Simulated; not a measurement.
# MoKRb2F6, r2SCAN: a self-consistent calculation at fixed positions

Program: an electronic-structure code (development build), plane waves with its own PAW datasets. The cell is disordered. It was generated, and needn't be a real material.

## Input

Lengths are in Å, energies in eV and positions fractional. Keys for the starting density, mixing and convergence are left out.

```yaml
crystal:
  lattice:
    - [5.179587, 1.114063, 0.203777]
    - [0.159997, 5.923947, 0.058365]
    - [0.714863, 0.350268, 6.410348]
  atoms:
    - { symbol: Mo, position: [0.965425, 0.794191, 0.975053] }
    - { symbol: K, position: [0.787334, 0.314694, 0.156403] }
    - { symbol: Rb, position: [0.382161, 0.892461, 0.270802] }
    - { symbol: Rb, position: [0.072083, 0.395261, 0.614683] }
    - { symbol: F, position: [0.783716, 0.816549, 0.500603] }
    - { symbol: F, position: [0.323209, 0.717633, 0.710243] }
    - { symbol: F, position: [0.546183, 0.508866, 0.514504] }
    - { symbol: F, position: [0.305891, 0.039523, 0.867705] }
    - { symbol: F, position: [0.59476, 0.194706, 0.535312] }
    - { symbol: F, position: [0.0298, 0.862637, 0.618733] }
kpoints:
  mp_grid: { grid: [4, 3, 3], shift: [0.0, 0.0, 0.0] }
magnetization:
  spin_polarized: false
scf:
  occupations: { method: fermi_dirac, width: 0.0564 }
  lower_state_search: "off"
hamiltonian:
  pseudopotentials: { kind: paw }
  xc: r2scan
basis:
  ecutwfc: 500
```

## Result

- Free energy: -17912.3530 eV per cell, -1791.2353 eV per atom (its zero depends on the PAW datasets)
- Energy extrapolated to zero smearing: -17912.2882 eV per cell
- Valence electrons: 83
- k-points at the start of the run: 19
- Spin: not polarised

Electrons near each atom are the smooth valence density's integral over a sphere (radii in Å: Mo 1.40, K 1.40, Rb 1.40, F 0.96). The spheres may overlap, only waves up to 11 Å⁻¹ are summed, and the values aren't ionic charges.

| Atom | Electrons |
|---|---|
| Mo 1 | 12.19 |
| K 2 | 7.87 |
| Rb 3 | 7.50 |
| Rb 4 | 7.51 |
| F 5 | 6.60 |
| F 6 | 6.63 |
| F 7 | 6.62 |
| F 8 | 6.64 |
| F 9 | 6.61 |
| F 10 | 6.64 |

Long-wave Fourier components of the smooth valence density, as its integral over the cell times exp(-iG·r), in electrons:

| h k l | d, Å | Re | Im |
|---|---|---|---|
| 0 0 1 | 6.376 | -12.5 | 11.5 |
| 0 1 0 | 5.755 | 7.98 | 14.4 |
| 1 0 0 | 5.096 | 4.31 | 0.51 |
| 1 1 0 | 4.342 | 8.75 | 3.99 |
| 0 1 1 | 4.339 | 0.40 | 3.13 |
| 1 0 1 | 4.299 | 24.2 | 0.81 |
| 0 1 -1 | 4.208 | 14.3 | 1.15 |
| 1 1 1 | 3.865 | -9.57 | -3.85 |
| 1 0 -1 | 3.724 | -0.71 | -10.9 |
| 1 -1 0 | 3.443 | -4.31 | -15.4 |
| 1 1 -1 | 3.365 | 4.25 | -5.10 |
| 0 0 2 | 3.188 | 13.4 | -11.7 |
| 1 -1 1 | 3.137 | -2.61 | -3.43 |
| 1 -1 -1 | 2.933 | -7.16 | -11.7 |

This state isn't known to be the ground state.
